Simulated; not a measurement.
# Ga2Tm3S8Na, BLYP: a self-consistent calculation at fixed positions

Program: an electronic-structure code (development build), plane waves with its own PAW datasets. The cell is a known structure type with other elements put in, at an estimated volume. It was generated, and needn't be a real material.

## Input

Lengths are in Å, energies in eV and positions fractional. Keys for the starting density, mixing and convergence are left out.

```yaml
crystal:
  lattice:
    - [3.91516, 6.781256, 0.0]
    - [-3.91516, 6.781256, 0.0]
    - [0.0, 0.0, 6.271686]
  atoms:
    - { symbol: Ga, position: [0.66667, 0.66666, 0.39747] }
    - { symbol: Ga, position: [0.33333, 0.33334, 0.60253] }
    - { symbol: Tm, position: [0.5, 0.5, 0.0] }
    - { symbol: Tm, position: [0.0, 0.5, 0.0] }
    - { symbol: Tm, position: [0.5, 0.0, 0.0] }
    - { symbol: S, position: [0.66667, 0.66666, 0.76784] }
    - { symbol: S, position: [0.33333, 0.33334, 0.23216] }
    - { symbol: S, position: [0.3558, 0.8221, 0.23651] }
    - { symbol: S, position: [0.8221, 0.3558, 0.23651] }
    - { symbol: S, position: [0.8221, 0.8221, 0.23651] }
    - { symbol: S, position: [0.1779, 0.1779, 0.76349] }
    - { symbol: S, position: [0.1779, 0.6442, 0.76349] }
    - { symbol: S, position: [0.6442, 0.1779, 0.76349] }
    - { symbol: Na, position: [0.0, 0.0, 0.5] }
kpoints:
  mp_grid: { grid: [3, 3, 3], shift: [0.0, 0.0, 0.0] }
magnetization:
  spin_polarized: false
scf:
  occupations: { method: fermi_dirac }
  lower_state_search: "off"
hamiltonian:
  pseudopotentials: { kind: paw }
  xc: blyp
basis:
  ecutwfc: 420
```

## Result

- Free energy: -55149.9603 eV per cell, -3939.2829 eV per atom (its zero depends on the PAW datasets)
- Energy extrapolated to zero smearing: -55149.3492 eV per cell
- Valence electrons: 152
- k-points at the start of the run: 7
- Spin: not polarised

Electrons near each atom are the smooth valence density's integral over a sphere (radii in Å: Ga 1.40, Tm 1.40, S 1.32, Na 1.40). The spheres may overlap, only waves up to 11 Å⁻¹ are summed, and the values aren't ionic charges.

| Atom | Electrons |
|---|---|
| Ga 1 | 12.21 |
| Ga 2 | 12.21 |
| Tm 3 | 20.93 |
| Tm 4 | 20.93 |
| Tm 5 | 20.93 |
| S 6 | 5.45 |
| S 7 | 5.45 |
| S 8 | 5.40 |
| S 9 | 5.40 |
| S 10 | 5.40 |
| S 11 | 5.40 |
| S 12 | 5.40 |
| S 13 | 5.40 |
| Na 14 | 8.21 |

Long-wave Fourier components of the smooth valence density, as its integral over the cell times exp(-iG·r), in electrons:

| h k l | d, Å | Re | Im |
|---|---|---|---|
| 1 1 0 | 6.781 | -26.9 | 0.00 |
| 0 1 0 | 6.781 | -26.9 | 0.00 |
| 1 0 0 | 6.781 | -26.9 | 0.00 |
| 0 0 1 | 6.272 | 38.6 | 0.00 |
| 0 1 1 | 4.604 | -5.82 | 0.00 |
| 0 1 -1 | 4.604 | -30.8 | 0.00 |
| 1 0 1 | 4.604 | -5.82 | 0.00 |
| 1 0 -1 | 4.604 | -30.8 | 0.00 |
| 1 1 1 | 4.604 | -30.8 | 0.00 |
| 1 1 -1 | 4.604 | -5.82 | 0.00 |
| 1 2 0 | 3.915 | 9.95 | 0.00 |
| 2 1 0 | 3.915 | 9.95 | 0.00 |
| 1 -1 0 | 3.915 | 9.95 | 0.00 |
| 2 2 0 | 3.391 | 34.9 | 0.00 |

This state isn't known to be the ground state.
